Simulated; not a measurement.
# RhLiO2, PBE: a self-consistent calculation at fixed positions

Program: an electronic-structure code (development build), plane waves with its own PAW datasets. The cell is strained, with displaced atoms. It was generated, and needn't be a real material.

## Input

Lengths are in Å, energies in eV and positions fractional. Keys for the starting density, mixing and convergence are left out.

```yaml
crystal:
  lattice:
    - [2.951644, -0.030144, -0.033607]
    - [-1.501927, 2.743099, -0.018759]
    - [-1.537568, 0.859601, 4.642695]
  atoms:
    - { symbol: Rh, position: [0.955468, 0.965255, 0.960109] }
    - { symbol: Li, position: [0.503426, 0.468433, 0.449754] }
    - { symbol: O, position: [0.286002, 0.823068, 0.793344] }
    - { symbol: O, position: [0.701347, 0.300767, 0.165537] }
kpoints:
  mp_grid: { grid: [7, 7, 4], shift: [0.0, 0.5, 0.5] }
magnetization:
  spin_polarized: false
scf:
  occupations: { method: fermi_dirac }
  lower_state_search: "off"
hamiltonian:
  pseudopotentials: { kind: paw }
  xc: pbe
basis:
  ecutwfc: 420
```

## Result

- Free energy: -7739.5884 eV per cell, -1934.8971 eV per atom (its zero depends on the PAW datasets)
- Energy extrapolated to zero smearing: -7739.5868 eV per cell
- Valence electrons: 32
- k-points at the start of the run: 98
- Spin: not polarised

Electrons near each atom are the smooth valence density's integral over a sphere (radii in Å: Rh 1.40, Li 1.40, O 0.95). The spheres may overlap, only waves up to 11 Å⁻¹ are summed, and the values aren't ionic charges.

| Atom | Electrons |
|---|---|
| Rh 1 | 17.90 |
| Li 2 | 3.05 |
| O 3 | 6.02 |
| O 4 | 5.80 |

Long-wave Fourier components of the smooth valence density, as the integral over the cell of the density times exp(-iG·r), in electrons:

| h k l | d, Å | Re | Im |
|---|---|---|---|
| 0 0 1 | 4.636 | 15.2 | 3.17 |
| 0 1 0 | 2.690 | 8.26 | 1.46 |
| 1 -1 -1 | 2.576 | 6.17 | -1.30 |
| 1 0 0 | 2.516 | 5.05 | 2.46 |
| 0 1 1 | 2.515 | 2.71 | 6.74 |
| 1 -1 0 | 2.444 | 3.61 | -2.97 |
| 1 0 -1 | 2.440 | 2.86 | 0.38 |
| 0 0 2 | 2.318 | 3.48 | 3.57 |
| 0 1 -1 | 2.175 | 14.6 | -3.57 |
| 1 -1 -2 | 2.099 | 12.8 | -3.30 |
| 1 0 1 | 2.036 | 12.2 | 4.73 |
| 0 1 2 | 1.921 | -0.56 | 3.59 |
| 1 0 -2 | 1.921 | 2.26 | 0.14 |
| 1 -1 1 | 1.899 | 1.84 | 0.10 |

This state isn't known to be the ground state.
